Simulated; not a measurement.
# I2NC5H3, PBE: a self-consistent calculation at fixed positions

Program: an electronic-structure code (development build), plane waves with its own PAW datasets. The cell is disordered. It was generated, and needn't be a real material.

## Input

Lengths are in Å, energies in eV and positions fractional. Keys for the starting density, mixing and convergence are left out.

```yaml
crystal:
  lattice:
    - [4.84939, 0.495245, 0.047602]
    - [0.67186, 5.786947, -0.12523]
    - [0.727624, -0.429876, 6.630326]
  atoms:
    - { symbol: I, position: [0.310751, 0.578386, 0.095626] }
    - { symbol: I, position: [0.386813, 0.918505, 0.518592] }
    - { symbol: "N", position: [0.34108, 0.426578, 0.514117] }
    - { symbol: C, position: [0.741358, 0.864635, 0.09994] }
    - { symbol: C, position: [0.593938, 0.138729, 0.856959] }
    - { symbol: C, position: [0.853562, 0.273277, 0.487845] }
    - { symbol: C, position: [0.890227, 0.273184, 0.114853] }
    - { symbol: H, position: [0.924946, 0.873476, 0.368843] }
    - { symbol: H, position: [0.39982, 0.148327, 0.197176] }
    - { symbol: C, position: [0.952114, 0.698143, 0.731038] }
    - { symbol: H, position: [0.604544, 0.541201, 0.703641] }
kpoints:
  mp_grid: { grid: [4, 3, 3], shift: [0.0, 0.5, 0.0] }
magnetization:
  spin_polarized: false
scf:
  occupations: { method: fermi_dirac, width: 0.1102 }
  lower_state_search: "off"
hamiltonian:
  pseudopotentials: { kind: paw }
  xc: pbe
basis:
  ecutwfc: 420
```

## Result

- Free energy: -16673.6947 eV per cell, -1515.7904 eV per atom (its zero depends on the PAW datasets)
- Energy extrapolated to zero smearing: -16673.5389 eV per cell
- Valence electrons: 62
- k-points at the start of the run: 19
- Spin: not polarised

Electrons near each atom are the smooth valence density's integral over a sphere (radii in Å: I 1.40, N 1.02, C 1.06, H 0.66). The spheres may overlap, only waves up to 11 Å⁻¹ are summed, and the values aren't ionic charges.

| Atom | Electrons |
|---|---|
| I 1 | 14.81 |
| I 2 | 14.79 |
| N 3 | 4.15 |
| C 4 | 2.96 |
| C 5 | 2.89 |
| C 6 | 2.87 |
| C 7 | 2.90 |
| H 8 | 0.44 |
| H 9 | 0.43 |
| C 10 | 2.89 |
| H 11 | 0.43 |

Long-wave Fourier components of the smooth valence density, as its integral over the cell times exp(-iG·r), in electrons:

| h k l | d, Å | Re | Im |
|---|---|---|---|
| 0 0 1 | 6.609 | -3.89 | -5.33 |
| 0 1 0 | 5.662 | -1.55 | 8.39 |
| 1 0 0 | 4.720 | -13.4 | -14.1 |
| 0 1 -1 | 4.529 | -14.7 | -4.92 |
| 1 1 0 | 4.110 | 4.94 | 2.96 |
| 0 1 1 | 4.103 | -12.7 | 6.12 |
| 1 0 1 | 4.102 | 0.35 | 3.91 |
| 1 0 -1 | 3.624 | 9.42 | 3.14 |
| 1 1 1 | 3.557 | 9.40 | 9.53 |
| 1 1 -1 | 3.427 | 6.02 | 21.0 |
| 0 0 2 | 3.305 | 17.2 | -15.7 |
| 1 -1 0 | 3.280 | -11.9 | 10.7 |
| 1 -1 1 | 3.129 | 16.5 | 8.43 |
| 0 1 -2 | 2.986 | -3.42 | -5.66 |

This state isn't known to be the ground state.
